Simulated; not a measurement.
# C5P3, a composed functional: a self-consistent calculation at fixed positions

Program: an electronic-structure code (development build), plane waves with its own PAW datasets. The cell is a known structure type with other elements put in, at an estimated volume. It was generated, and needn't be a real material.

## Input

Lengths are in Å, energies in eV and positions fractional. Keys for the starting density, mixing and convergence are left out.

```yaml
crystal:
  lattice:
    - [0.0, 2.574702, 0.0]
    - [0.0, 0.0, 4.335608]
    - [6.341428, 1.287351, -2.167804]
  atoms:
    - { symbol: C, position: [0.1047, 0.9721, 0.7906] }
    - { symbol: C, position: [0.8953, 0.1815, 0.2094] }
    - { symbol: C, position: [0.5, 0.515, 0.0] }
    - { symbol: P, position: [0.6809, 0.7771, 0.6382] }
    - { symbol: P, position: [0.3191, 0.1389, 0.3618] }
    - { symbol: P, position: [0.0, 0.311, 0.0] }
    - { symbol: C, position: [0.7735, 0.9455, 0.453] }
    - { symbol: C, position: [0.2265, 0.4925, 0.547] }
kpoints:
  mp_grid: { grid: [5, 3, 2], shift: [0, 0, 0] }
magnetization:
  spin_polarized: false
scf:
  occupations: { method: fermi_dirac }
hamiltonian:
  pseudopotentials: { kind: paw }
  xc:
    exchange: pbe
    correlation: pbe
    exx: [{ coeff: 0.295, omega: 0.63 }, { coeff: 0.097 }]
basis:
  ecutwfc: 420
```

## Result

The hybrid ran on the mesh above. Its free energy and density were then corrected to a 7×5×3 mesh, by adding the change that a PBE run showed between the two meshes.

- Free energy: -3507.6032 eV per cell, -438.4504 eV per atom (its zero depends on the PAW datasets)
- Valence electrons: 35
- k-points at the start of the run: 16
- Spin: not polarised

Electrons near each atom are the smooth valence density's integral over a sphere (radii in Å: C 1.06, P 1.39). The spheres may overlap, only waves up to 11 Å⁻¹ are summed, and the values aren't ionic charges.

| Atom | Electrons |
|---|---|
| C 1 | 4.54 |
| C 2 | 4.54 |
| C 3 | 4.48 |
| P 4 | 7.65 |
| P 5 | 7.65 |
| P 6 | 7.66 |
| C 7 | 4.45 |
| C 8 | 4.45 |

Long-wave Fourier components of the smooth valence density, as its integral over the cell times exp(-iG·r), in electrons:

| h k l | d, Å | Re | Im |
|---|---|---|---|
| 0 0 1 | 6.341 | -2.52 | 0.00 |
| 0 1 0 | 4.103 | 2.21 | -3.01 |
| 0 1 -1 | 4.103 | 2.21 | -3.01 |
| 0 0 2 | 3.171 | 3.74 | 0.00 |
| 0 1 1 | 3.027 | -7.79 | -3.35 |
| 0 1 -2 | 3.027 | -7.79 | -3.35 |
| 1 0 0 | 2.523 | 1.88 | 0.00 |
| 1 0 1 | 2.523 | 1.88 | 0.00 |
| 1 1 0 | 2.214 | 2.30 | 0.57 |
| 1 -1 1 | 2.214 | 2.30 | -0.57 |
| 1 0 2 | 2.199 | -2.22 | 0.00 |
| 1 0 -1 | 2.199 | -2.21 | 0.00 |
| 0 1 2 | 2.189 | -3.90 | 3.33 |
| 0 1 -3 | 2.189 | -3.89 | 3.32 |

This state isn't known to be the ground state.
